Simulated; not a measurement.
# HgC4F6, PBE: a self-consistent calculation at fixed positions

Program: an electronic-structure code (development build), plane waves with its own PAW datasets. The cell is strained, with displaced atoms. It was generated, and needn't be a real material.

## Input

Lengths are in Å, energies in eV and positions fractional. Keys for the starting density, mixing and convergence are left out.

```yaml
crystal:
  lattice:
    - [4.843302, -0.048854, -0.030964]
    - [-1.707004, 5.523502, -0.036626]
    - [-2.07904, -2.376104, 5.575766]
  atoms:
    - { symbol: Hg, position: [0.994368, 0.975778, 0.983539] }
    - { symbol: C, position: [0.194657, 0.125782, 0.802647] }
    - { symbol: C, position: [0.805849, 0.89964, 0.1899] }
    - { symbol: F, position: [0.406755, 0.004206, 0.757451] }
    - { symbol: F, position: [0.606922, 0.973878, 0.257351] }
    - { symbol: C, position: [0.162303, 0.316413, 0.746392] }
    - { symbol: C, position: [0.784389, 0.663208, 0.273802] }
    - { symbol: F, position: [0.388561, 0.44624, 0.631072] }
    - { symbol: F, position: [0.667862, 0.605895, 0.377074] }
    - { symbol: F, position: [0.071286, 0.451318, 0.820669] }
    - { symbol: F, position: [0.966436, 0.503004, 0.200267] }
kpoints:
  mp_grid: { grid: [4, 4, 3], shift: [0.5, 0.0, 0.0] }
magnetization:
  spin_polarized: false
scf:
  occupations: { method: fermi_dirac }
  lower_state_search: "off"
hamiltonian:
  pseudopotentials: { kind: paw }
  xc: pbe
basis:
  ecutwfc: 420
```

## Result

- Free energy: -19651.9409 eV per cell, -1786.5401 eV per atom (its zero depends on the PAW datasets)
- Energy extrapolated to zero smearing: -19651.9408 eV per cell
- Valence electrons: 78
- k-points at the start of the run: 24
- Spin: not polarised

Electrons near each atom are the smooth valence density's integral over a sphere (radii in Å: Hg 1.40, C 1.06, F 0.96). The spheres may overlap, only waves up to 11 Å⁻¹ are summed, and the values aren't ionic charges.

| Atom | Electrons |
|---|---|
| Hg 1 | 19.07 |
| C 2 | 4.68 |
| C 3 | 4.70 |
| F 4 | 6.72 |
| F 5 | 6.89 |
| C 6 | 6.30 |
| C 7 | 6.15 |
| F 8 | 6.64 |
| F 9 | 7.21 |
| F 10 | 7.18 |
| F 11 | 6.68 |

Long-wave Fourier components of the smooth valence density, as its integral over the cell times exp(-iG·r), in electrons:

| h k l | d, Å | Re | Im |
|---|---|---|---|
| 0 0 1 | 5.542 | 14.5 | 1.78 |
| 0 1 0 | 5.038 | 7.79 | 2.76 |
| 0 1 -1 | 4.820 | 4.78 | -1.52 |
| 1 0 -1 | 4.369 | -2.13 | -1.53 |
| 1 -1 0 | 4.200 | 16.1 | 2.61 |
| 1 0 0 | 4.136 | 13.3 | 1.15 |
| 1 -1 -1 | 3.546 | 5.66 | -2.70 |
| 1 -1 1 | 3.179 | 2.31 | 2.12 |
| 0 1 1 | 3.148 | 29.7 | 0.99 |
| 1 1 -1 | 3.101 | 6.71 | -1.05 |
| 1 0 -2 | 2.996 | 14.4 | -2.98 |
| 0 1 -2 | 2.990 | 11.3 | -0.43 |
| 1 0 1 | 2.777 | 41.6 | -1.76 |
| 0 0 2 | 2.771 | -13.3 | 4.62 |

This state isn't known to be the ground state.
